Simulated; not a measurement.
# Au2Yb2Sb2, PBE: a self-consistent calculation at fixed positions

Program: an electronic-structure code (development build), plane waves with its own PAW datasets. The cell is strained, with displaced atoms. It was generated, and needn't be a real material.

## Input

Lengths are in Å, energies in eV and positions fractional. Keys for the starting density, mixing and convergence are left out.

```yaml
crystal:
  lattice:
    - [4.618477, -0.18443, -0.073446]
    - [-2.468959, 4.21291, 0.039999]
    - [-0.122408, 0.006305, 7.587577]
  atoms:
    - { symbol: Au, position: [0.326335, 0.667739, 0.043948] }
    - { symbol: Au, position: [0.664313, 0.338372, 0.541015] }
    - { symbol: Yb, position: [0.998241, 0.005451, 0.246012] }
    - { symbol: Yb, position: [0.998708, 0.998443, 0.745426] }
    - { symbol: Sb, position: [0.336253, 0.6751, 0.483099] }
    - { symbol: Sb, position: [0.663957, 0.334931, 0.967231] }
kpoints:
  mp_grid: { grid: [5, 5, 3], shift: [0.0, 0.5, 0.0] }
magnetization:
  spin_polarized: false
scf:
  occupations: { method: fermi_dirac }
  lower_state_search: "off"
hamiltonian:
  pseudopotentials: { kind: paw }
  xc: pbe
basis:
  ecutwfc: 420
```

## Result

- Free energy: -66862.1492 eV per cell, -11143.6915 eV per atom (its zero depends on the PAW datasets)
- Energy extrapolated to zero smearing: -66862.0788 eV per cell
- Valence electrons: 116
- k-points at the start of the run: 38
- Spin: not polarised

Electrons near each atom are the smooth valence density's integral over a sphere (radii in Å: Au 1.40, Yb 1.40, Sb 1.40). The spheres may overlap, only waves up to 11 Å⁻¹ are summed, and the values aren't ionic charges.

| Atom | Electrons |
|---|---|
| Au 1 | 17.93 |
| Au 2 | 17.95 |
| Yb 3 | 22.03 |
| Yb 4 | 22.06 |
| Sb 5 | 13.24 |
| Sb 6 | 13.24 |

Long-wave Fourier components of the smooth valence density, as the integral over the cell of the density times exp(-iG·r), in electrons:

| h k l | d, Å | Re | Im |
|---|---|---|---|
| 0 0 1 | 7.585 | -0.37 | 1.03 |
| 1 -1 0 | 4.160 | 12.5 | -0.22 |
| 0 1 0 | 4.111 | 12.7 | 0.16 |
| 1 0 0 | 3.890 | 12.6 | -0.05 |
| 0 0 2 | 3.792 | 6.81 | -9.72 |
| 1 -1 -1 | 3.693 | -10.4 | 5.15 |
| 0 1 -1 | 3.615 | -8.20 | 5.25 |
| 0 1 1 | 3.614 | 8.03 | 4.15 |
| 1 -1 1 | 3.604 | 9.26 | 5.14 |
| 1 0 -1 | 3.500 | 9.41 | -4.79 |
| 1 0 1 | 3.424 | -7.87 | -5.86 |
| 1 -1 -2 | 2.844 | -51.0 | -2.53 |
| 0 1 -2 | 2.788 | -50.2 | -0.38 |
| 0 1 2 | 2.787 | -46.8 | 2.52 |

This state isn't known to be the ground state.
